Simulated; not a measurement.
# Ca2Ti2N3, PBE +U: a self-consistent calculation at fixed positions

Program: an electronic-structure code (development build), plane waves with its own PAW datasets. The cell is a crystal's, with a point defect. It was generated, and needn't be a real material.

## Input

Lengths are in Å, energies in eV and positions fractional. Keys for the starting density, mixing and convergence are left out.

```yaml
crystal:
  lattice:
    - [3.987474, 0.00992, 0.011294]
    - [0.009106, 3.64546, 0.005974]
    - [0.021641, 0.012469, 7.644369]
  atoms:
    - { symbol: Ca, position: [0.082924, 0.975472, 0.845294] }
    - { symbol: Ca, position: [0.576308, 0.49478, 0.149724] }
    - { symbol: Ti, position: [0.091283, 0.991673, 0.406575], spin: 1.0 }
    - { symbol: Ti, position: [0.58443, 0.491715, 0.59498], spin: 0.0 }
    - { symbol: "N", position: [0.587196, 0.993932, 0.470016] }
    - { symbol: "N", position: [0.131854, 0.992645, 0.166022] }
    - { symbol: "N", position: [0.6172, 0.521369, 0.833694] }
kpoints:
  mp_grid: { grid: [5, 5, 3], shift: [0.0, 0.0, 0.5] }
magnetization:
  spin_polarized: true
scf:
  occupations: { method: fermi_dirac }
  lower_state_search: "off"
hamiltonian:
  pseudopotentials: { kind: paw }
  xc: pbe
  hubbard:
    projectors: all-electron-ortho-atomic
    sites: [{ species: Ti, l: d, u_eff: 5.34 }]
total_charge: 1
basis:
  ecutwfc: 420
```

## Result

- Free energy: -9792.9060 eV per cell, -1398.9866 eV per atom (its zero depends on the PAW datasets)
- Valence electrons: 58
- Spin: collinear
- Total spin moment of the cell: about 0.0 μB

Electrons near each atom are the smooth valence density's integral over a sphere (radii in Å: Ca 1.40, Ti 1.40, N 1.02). The spheres may overlap, only waves up to 11 Å⁻¹ are summed, and the values aren't ionic charges. The spin moments are the program's own, from other spheres that don't overlap.

| Atom | Electrons | Spin moment, μB |
|---|---|---|
| Ca 1 | 8.42 | -0.01 |
| Ca 2 | 8.42 | 0.01 |
| Ti 3 | 11.31 | 0.43 |
| Ti 4 | 11.35 | -0.41 |
| N 5 | 4.98 | 0.01 |
| N 6 | 4.78 | -0.13 |
| N 7 | 4.81 | 0.05 |

Long-wave Fourier components of the smooth valence density, as its integral over the cell times exp(-iG·r), in electrons:

| h k l | d, Å | Re | Im |
|---|---|---|---|
| 0 0 1 | 7.644 | -7.52 | -0.65 |
| 1 0 0 | 3.987 | -4.20 | 1.36 |
| 0 0 2 | 3.822 | 1.49 | 1.30 |
| 0 1 0 | 3.645 | 3.90 | 1.69 |
| 1 0 1 | 3.544 | -1.20 | -4.73 |
| 1 0 -1 | 3.527 | 7.27 | 0.89 |
| 0 1 1 | 3.295 | -4.62 | -5.45 |
| 0 1 -1 | 3.286 | -3.10 | 6.63 |
| 1 0 2 | 2.767 | 4.07 | 16.0 |
| 1 0 -2 | 2.752 | -9.33 | -12.5 |
| 1 1 0 | 2.697 | 22.4 | -13.5 |
| 1 -1 0 | 2.684 | 21.2 | -15.6 |
| 0 1 2 | 2.642 | 0.96 | 16.9 |
| 0 1 -2 | 2.634 | 4.48 | -17.6 |

This state isn't known to be the ground state.
